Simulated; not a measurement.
# BiGe2Al2, PBE: a self-consistent calculation at fixed positions

Program: an electronic-structure code (development build), plane waves with its own PAW datasets. The cell is a known structure type with other elements put in, then strained and with its atoms displaced. It was generated, and needn't be a real material.

## Input

Lengths are in Å, energies in eV and positions fractional. Keys for the starting density, mixing and convergence are left out.

```yaml
crystal:
  lattice:
    - [2.006032, 3.639574, 0.034354]
    - [-2.190387, 3.746012, -0.075222]
    - [0.185353, -0.039912, 7.297584]
  atoms:
    - { symbol: Bi, position: [0.083734, 0.888655, 6.2e-05] }
    - { symbol: Ge, position: [0.375747, 0.324808, 0.230283] }
    - { symbol: Ge, position: [0.747463, 0.634941, 0.70387] }
    - { symbol: Al, position: [0.355946, 0.277669, 0.657789] }
    - { symbol: Al, position: [0.65287, 0.720547, 0.388868] }
kpoints:
  mp_grid: { grid: [5, 5, 3], shift: [0.0, 0.0, 0.5] }
magnetization:
  spin_polarized: false
scf:
  occupations: { method: fermi_dirac }
  lower_state_search: "off"
hamiltonian:
  pseudopotentials: { kind: paw }
  xc: pbe
basis:
  ecutwfc: 420
```

## Result

- Free energy: -22059.7639 eV per cell, -4411.9528 eV per atom (its zero depends on the PAW datasets)
- Energy extrapolated to zero smearing: -22059.7304 eV per cell
- Valence electrons: 49
- k-points at the start of the run: 38
- Spin: not polarised

Electrons near each atom are the smooth valence density's integral over a sphere (radii in Å: Bi 1.40, Ge 1.40, Al 1.40). The spheres may overlap, only waves up to 11 Å⁻¹ are summed, and the values aren't ionic charges.

| Atom | Electrons |
|---|---|
| Bi 1 | 12.78 |
| Ge 2 | 12.92 |
| Ge 3 | 13.29 |
| Al 4 | 2.21 |
| Al 5 | 2.07 |

Long-wave Fourier components of the smooth valence density, as its integral over the cell times exp(-iG·r), in electrons:

| h k l | d, Å | Re | Im |
|---|---|---|---|
| 0 0 1 | 7.290 | 8.10 | -0.01 |
| 0 1 0 | 3.723 | -5.09 | 4.65 |
| 1 1 0 | 3.689 | -3.21 | 4.63 |
| 0 0 2 | 3.645 | -10.1 | -8.47 |
| 1 0 0 | 3.567 | -0.69 | -1.43 |
| 0 1 -1 | 3.385 | 23.9 | 4.12 |
| 1 1 -1 | 3.304 | -4.53 | 9.02 |
| 1 1 1 | 3.280 | 26.3 | 0.50 |
| 1 0 1 | 3.255 | -8.96 | -1.33 |
| 0 1 1 | 3.251 | -7.26 | 0.14 |
| 1 0 -1 | 3.155 | 22.6 | -14.8 |
| 0 1 -2 | 2.672 | 12.9 | 2.38 |
| 1 1 -2 | 2.605 | 15.6 | -6.42 |
| 1 0 2 | 2.601 | 15.0 | -2.99 |

This state isn't known to be the ground state.
